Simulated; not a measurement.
# Ag2Ce2, PBE: a self-consistent calculation at fixed positions

Program: an electronic-structure code (development build), plane waves with its own PAW datasets. The cell is strained, with displaced atoms. It was generated, and needn't be a real material.

## Input

Lengths are in Å, energies in eV and positions fractional. Keys for the starting density, mixing and convergence are left out.

```yaml
crystal:
  lattice:
    - [3.733308, 0.024501, -3.680127]
    - [0.043785, 3.757073, 0.019284]
    - [3.791955, 0.063069, 3.738774]
  atoms:
    - { symbol: Ag, position: [0.994297, 0.09499, 0.9486] }
    - { symbol: Ag, position: [0.472224, 0.980585, 0.479288] }
    - { symbol: Ce, position: [0.001752, 0.495044, 0.496267], spin: 1, spin_axis: [1.0, 0.0, 0.0] }
    - { symbol: Ce, position: [0.541762, 0.511818, 0.986508], spin: 1, spin_axis: [1.0, 0.0, 0.0] }
kpoints:
  mp_grid: { grid: [4, 5, 4], shift: [0.5, 0.5, 0.0] }
magnetization:
  noncollinear: true
  spin_orbit: false
  spin_spiral: { q: [0.2, 0.0, 0.0] }
scf:
  occupations: { method: fermi_dirac, width: 0.0492 }
hamiltonian:
  pseudopotentials: { kind: paw }
  xc: pbe
basis:
  ecutwfc: 420
```

## Result

- Free energy: -28332.2106 eV per cell, -7083.0526 eV per atom (its zero depends on the PAW datasets)
- Energy extrapolated to zero smearing: -28332.1471 eV per cell
- Valence electrons: 62
- k-points at the start of the run: 40
- Spin: spinor wavefunctions

Electrons near each atom are the smooth valence density's integral over a sphere (radii in Å: Ag 1.40, Ce 1.40). The spheres may overlap, only waves up to 11 Å⁻¹ are summed, and the values aren't ionic charges. The spin moments are the program's own, under a smooth weight round each atom that overlaps its neighbours', so an atom can show some of a neighbour's spin and they needn't add up to the total. Each is in the spiral's frame at its atom.

| Atom | Electrons | Spin moment (x, y, z), μB |
|---|---|---|
| Ag 1 | 18.17 | 0.01, 0.00, 0.00 |
| Ag 2 | 18.10 | 0.01, 0.00, 0.00 |
| Ce 3 | 9.35 | 0.78, -0.25, 0.00 |
| Ce 4 | 9.34 | 0.80, 0.22, 0.00 |

Long-wave Fourier components of the smooth valence density, as its integral over the cell times exp(-iG·r), in electrons:

| h k l | d, Å | Re | Im |
|---|---|---|---|
| 0 0 1 | 5.324 | -0.75 | 3.65 |
| 1 0 0 | 5.242 | 0.53 | -0.14 |
| 1 0 1 | 3.761 | 15.0 | 10.5 |
| 0 1 0 | 3.756 | 13.9 | -6.14 |
| 1 0 -1 | 3.709 | 16.3 | -1.13 |
| 0 1 1 | 3.104 | -0.09 | -6.55 |
| 1 1 0 | 3.066 | -1.69 | -12.3 |
| 1 -1 0 | 3.040 | -2.56 | 6.21 |
| 0 1 -1 | 3.035 | -4.98 | -9.25 |
| 1 1 1 | 2.689 | 29.0 | 1.30 |
| 0 0 2 | 2.662 | 27.4 | 10.6 |
| 1 -1 -1 | 2.652 | 29.3 | 1.39 |
| 1 -1 1 | 2.628 | 24.7 | 10.9 |
| 1 1 -1 | 2.626 | 25.1 | -8.31 |

This state isn't known to be the ground state. An open f shell has many self-consistent states, and a run often ends in a higher one.
